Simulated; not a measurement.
# SrZrO3SnMn3N, a composed functional: a self-consistent calculation at fixed positions

Program: an electronic-structure code (development build), plane waves with its own PAW datasets. The cell is a stack of two films. It was generated, and needn't be a real material.

## Input

Lengths are in Å, energies in eV and positions fractional. Keys for the starting density, mixing and convergence are left out.

```yaml
crystal:
  lattice:
    - [3.94245, -0.008286, 0.001668]
    - [0.008286, -4.028861, 0.021963]
    - [0.0038, -0.050047, 9.584324]
  atoms:
    - { symbol: Sr, position: [0.625262, 0.481769, 0.11419] }
    - { symbol: Zr, position: [0.143955, 0.988908, 0.340625] }
    - { symbol: O, position: [0.614117, 0.986126, 0.329904] }
    - { symbol: O, position: [0.111212, 0.977093, 0.105961] }
    - { symbol: O, position: [0.129637, 0.485427, 0.336636] }
    - { symbol: Sn, position: [0.327032, 0.315412, 0.613978] }
    - { symbol: Mn, position: [0.794512, 0.810334, 0.614602], spin: 4.5 }
    - { symbol: Mn, position: [0.822791, 0.315099, 0.824583], spin: -4.5 }
    - { symbol: Mn, position: [0.298087, 0.827844, 0.842439], spin: 4.5 }
    - { symbol: "N", position: [0.830354, 0.834481, 0.827668] }
kpoints:
  mp_grid: { grid: [5, 5, 2], shift: [0.0, 0.0, 0.0] }
magnetization:
  spin_polarized: true
scf:
  occupations: { method: fermi_dirac }
hamiltonian:
  pseudopotentials: { kind: paw }
  xc:
    exchange: { pbe: { weight: 1.0, kappa: 0.531, mu: 0.234 } }
    correlation: lda
basis:
  ecutwfc: 420
```

## Result

- Free energy: -27798.5423 eV per cell, -2779.8542 eV per atom (its zero depends on the PAW datasets)
- Energy extrapolated to zero smearing: -27798.4548 eV per cell
- Valence electrons: 104
- k-points at the start of the run: 26
- Spin: collinear
- Total spin moment of the cell: about 3.6 μB

Electrons near each atom are the smooth valence density's integral over a sphere (radii in Å: Sr 1.40, Zr 1.40, O 0.95, Sn 1.40, Mn 1.40, N 1.02). The spheres may overlap, only waves up to 11 Å⁻¹ are summed, and the values aren't ionic charges. The spin moments are the program's own, from other spheres that don't overlap.

| Atom | Electrons | Spin moment, μB |
|---|---|---|
| Sr 1 | 8.02 | -0.01 |
| Zr 2 | 10.77 | 0.00 |
| O 3 | 5.85 | 0.01 |
| O 4 | 5.58 | 0.02 |
| O 5 | 5.79 | 0.00 |
| Sn 6 | 12.43 | -0.04 |
| Mn 7 | 14.38 | 2.83 |
| Mn 8 | 14.67 | -2.54 |
| Mn 9 | 14.66 | 2.73 |
| N 10 | 5.04 | -0.02 |

Long-wave Fourier components of the smooth valence density, as its integral over the cell times exp(-iG·r), in electrons:

| h k l | d, Å | Re | Im |
|---|---|---|---|
| 0 0 1 | 9.584 | -4.41 | 18.1 |
| 0 0 2 | 4.792 | -18.8 | 7.09 |
| 0 1 0 | 4.029 | 10.1 | 5.48 |
| 1 0 0 | 3.942 | 6.39 | 0.05 |
| 0 1 1 | 3.728 | -5.44 | -2.27 |
| 0 1 -1 | 3.700 | 0.39 | 3.81 |
| 1 0 1 | 3.647 | -9.18 | 1.46 |
| 1 0 -1 | 3.645 | 9.11 | 2.59 |
| 0 0 3 | 3.195 | -2.98 | 6.51 |
| 0 1 2 | 3.100 | -4.13 | 8.00 |
| 0 1 -2 | 3.068 | -1.54 | -7.04 |
| 1 0 2 | 3.046 | 3.63 | 4.92 |
| 1 0 -2 | 3.043 | -10.3 | -7.61 |
| 1 1 0 | 2.824 | 3.08 | -3.37 |

A later search on this cell and these settings reached a state 2.5 meV per atom lower, so the state above isn't the ground state.
